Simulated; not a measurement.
# Re4Co4B4, r2SCAN: a self-consistent calculation at fixed positions

Program: an electronic-structure code (development build), plane waves with its own PAW datasets. The cell matches entry 1511055 of the Crystallography Open Database, at 0.994 times its volume per atom.

## Input

Lengths are in Å, energies in eV and positions fractional. Keys for the starting density, mixing and convergence are left out.

```yaml
crystal:
  lattice:
    - [5.635723, 0.0, 0.0]
    - [0.0, 3.213998, 0.0]
    - [0.0, 0.0, 6.539754]
  atoms:
    - { symbol: Re, position: [0.021, 0.25, 0.18] }
    - { symbol: Re, position: [0.479, 0.75, 0.68] }
    - { symbol: Re, position: [0.521, 0.25, 0.32] }
    - { symbol: Re, position: [0.979, 0.75, 0.82] }
    - { symbol: Co, position: [0.142, 0.25, 0.561] }
    - { symbol: Co, position: [0.358, 0.75, 0.061] }
    - { symbol: Co, position: [0.642, 0.25, 0.939] }
    - { symbol: Co, position: [0.858, 0.75, 0.439] }
    - { symbol: B, position: [0.765, 0.25, 0.623] }
    - { symbol: B, position: [0.735, 0.75, 0.123] }
    - { symbol: B, position: [0.265, 0.25, 0.877] }
    - { symbol: B, position: [0.235, 0.75, 0.377] }
kpoints:
  mp_grid: { grid: [3, 6, 3], shift: [0.5, 0.0, 0.0] }
magnetization:
  spin_polarized: false
scf:
  occupations: { method: fermi_dirac }
  lower_state_search: "off"
hamiltonian:
  pseudopotentials: { kind: paw }
  xc: r2scan
basis:
  ecutwfc: 500
```

## Result

- Free energy: -64678.1549 eV per cell, -5389.8462 eV per atom (its zero depends on the PAW datasets)
- Energy extrapolated to zero smearing: -64678.0149 eV per cell
- Valence electrons: 140
- k-points at the start of the run: 16
- Spin: not polarised

Electrons near each atom are the smooth valence density's integral over a sphere (radii in Å: Re 1.40, Co 1.39, B 1.15). The spheres may overlap, only waves up to 11 Å⁻¹ are summed, and the values aren't ionic charges.

| Atom | Electrons |
|---|---|
| Re 1 | 13.99 |
| Re 2 | 13.99 |
| Re 3 | 13.99 |
| Re 4 | 13.99 |
| Co 5 | 17.83 |
| Co 6 | 17.83 |
| Co 7 | 17.83 |
| Co 8 | 17.83 |
| B 9 | 3.22 |
| B 10 | 3.22 |
| B 11 | 3.22 |
| B 12 | 3.22 |

Long-wave Fourier components of the smooth valence density, as its integral over the cell times exp(-iG·r), in electrons:

| h k l | d, Å | Re | Im |
|---|---|---|---|
| 1 0 1 | 4.269 | -15.9 | 0.00 |
| 1 0 -1 | 4.269 | -15.9 | 0.00 |
| 0 0 2 | 3.270 | 15.4 | 0.00 |
| 0 1 1 | 2.885 | -6.34 | 0.00 |
| 0 1 -1 | 2.885 | 6.34 | 0.00 |
| 1 0 2 | 2.828 | -24.7 | 0.00 |
| 1 0 -2 | 2.828 | 24.7 | 0.00 |
| 2 0 0 | 2.818 | 14.3 | 0.00 |
| 2 0 1 | 2.588 | 10.0 | 0.00 |
| 2 0 -1 | 2.588 | -10.0 | 0.00 |
| 1 1 1 | 2.568 | 28.9 | 0.00 |
| 1 1 -1 | 2.568 | 28.9 | 0.00 |
| 1 -1 1 | 2.568 | -28.9 | 0.00 |
| 1 -1 -1 | 2.568 | -28.9 | 0.00 |

This state isn't known to be the ground state.
